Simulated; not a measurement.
# Tm, r2SCAN: a self-consistent calculation at fixed positions

Program: an electronic-structure code (development build), plane waves with its own PAW datasets. The cell is a known structure type with other elements put in, then strained and with its atoms displaced. It was generated, and needn't be a real material.

## Input

Lengths are in Å, energies in eV and positions fractional. Keys for the starting density, mixing and convergence are left out.

```yaml
crystal:
  lattice:
    - [-1.855711, 1.744375, 1.670941]
    - [1.762121, -1.820958, 1.653933]
    - [1.875369, 1.840616, -1.747523]
  atoms:
    - { symbol: Tm, position: [0.980349, 0.011582, 0.974474] }
kpoints:
  mp_grid: { grid: [7, 7, 7], shift: [0.0, 0.0, 0.0] }
magnetization:
  spin_polarized: false
scf:
  occupations: { method: cold, width: 0.0848 }
  lower_state_search: standard
hamiltonian:
  pseudopotentials: { kind: paw }
  xc: r2scan
basis:
  ecutwfc: 500
```

## Result

- Free energy: -12921.2886 eV per cell, -12921.2886 eV per atom (its zero depends on the PAW datasets)
- Energy extrapolated to zero smearing: -12921.2936 eV per cell
- Valence electrons: 23
- k-points at the start of the run: 172
- Spin: not polarised

Electrons near each atom are the smooth valence density's integral over a sphere (radii in Å: Tm 1.40). The spheres may overlap, only waves up to 11 Å⁻¹ are summed, and the values aren't ionic charges.

| Atom | Electrons |
|---|---|
| Tm 1 | 21.23 |

Long-wave Fourier components of the smooth valence density, as its integral over the cell times exp(-iG·r), in electrons:

| h k l | d, Å | Re | Im |
|---|---|---|---|
| 0 0 1 | 2.562 | 14.0 | 2.27 |
| 1 -1 0 | 2.539 | 13.9 | 2.76 |
| 1 0 -1 | 2.518 | 14.0 | -0.52 |
| 0 1 -1 | 2.490 | 13.6 | -3.22 |
| 0 1 0 | 2.388 | 13.5 | -0.98 |
| 1 0 0 | 2.383 | 13.4 | 1.66 |
| 1 -1 -1 | 1.817 | 10.6 | 0.38 |
| 1 -1 1 | 1.791 | 9.76 | 3.63 |
| 1 1 -1 | 1.659 | 9.41 | -1.04 |
| 1 0 -2 | 1.501 | 7.99 | -1.60 |
| 0 1 -2 | 1.488 | 7.42 | -3.08 |
| 2 -1 -1 | 1.468 | 7.76 | 1.25 |
| 1 -2 1 | 1.451 | 7.01 | 3.21 |
| 1 1 -2 | 1.439 | 7.35 | -2.03 |

This state isn't known to be the ground state.
